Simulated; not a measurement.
# LaGaHBe, a composed functional: a self-consistent calculation at fixed positions

Program: an electronic-structure code (development build), plane waves with its own PAW datasets. The cell is a known structure type with other elements put in, at an estimated volume. It was generated, and needn't be a real material.

## Input

Lengths are in Å, energies in eV and positions fractional. Keys for the starting density, mixing and convergence are left out.

```yaml
crystal:
  lattice:
    - [2.042209, 3.537209, 0.0]
    - [-2.042209, 3.537209, 0.0]
    - [0.0, 0.0, 4.878657]
  atoms:
    - { symbol: La, position: [0.0, 0.0, 0.0] }
    - { symbol: Ga, position: [0.6667, 0.6666, 0.5494] }
    - { symbol: H, position: [0.6667, 0.6666, 0.9031] }
    - { symbol: Be, position: [0.3333, 0.3334, 0.4444] }
kpoints:
  mp_grid: { grid: [5, 5, 4], shift: [0.0, 0.0, 0.0] }
magnetization:
  spin_polarized: false
scf:
  occupations: { method: fermi_dirac }
  lower_state_search: "off"
hamiltonian:
  pseudopotentials: { kind: paw }
  xc:
    exchange: { pbe: { weight: 1.0, kappa: 0.663, mu: 0.1242 } }
    correlation: lda
basis:
  ecutwfc: 420
```

## Result

- Free energy: -10095.9682 eV per cell, -2523.9920 eV per atom (its zero depends on the PAW datasets)
- Energy extrapolated to zero smearing: -10095.9209 eV per cell
- Valence electrons: 27
- k-points at the start of the run: 33
- Spin: not polarised

Electrons near each atom are the smooth valence density's integral over a sphere (radii in Å: La 1.40, Ga 1.40, H 0.66, Be 1.31). The spheres may overlap, only waves up to 11 Å⁻¹ are summed, and the values aren't ionic charges.

| Atom | Electrons |
|---|---|
| La 1 | 8.23 |
| Ga 2 | 12.19 |
| H 3 | 0.70 |
| Be 4 | 1.75 |

Long-wave Fourier components of the smooth valence density, as its integral over the cell times exp(-iG·r), in electrons:

| h k l | d, Å | Re | Im |
|---|---|---|---|
| 0 0 1 | 4.879 | -3.98 | 3.41 |
| 0 1 0 | 3.537 | -0.67 | 8.47 |
| 1 0 0 | 3.537 | -0.66 | 8.47 |
| 1 1 0 | 3.537 | -0.66 | -8.47 |
| 0 1 1 | 2.864 | 4.99 | -7.85 |
| 0 1 -1 | 2.864 | 10.7 | -4.97 |
| 1 0 1 | 2.864 | 4.99 | -7.85 |
| 1 0 -1 | 2.864 | 10.7 | -4.98 |
| 1 1 1 | 2.864 | 10.7 | 4.98 |
| 1 1 -1 | 2.864 | 4.99 | 7.85 |
| 0 0 2 | 2.439 | 9.55 | -3.93 |
| 1 -1 0 | 2.042 | 9.09 | 0.00 |
| 1 2 0 | 2.042 | 9.09 | 0.00 |
| 2 1 0 | 2.042 | 9.09 | 0.00 |

This state isn't known to be the ground state.
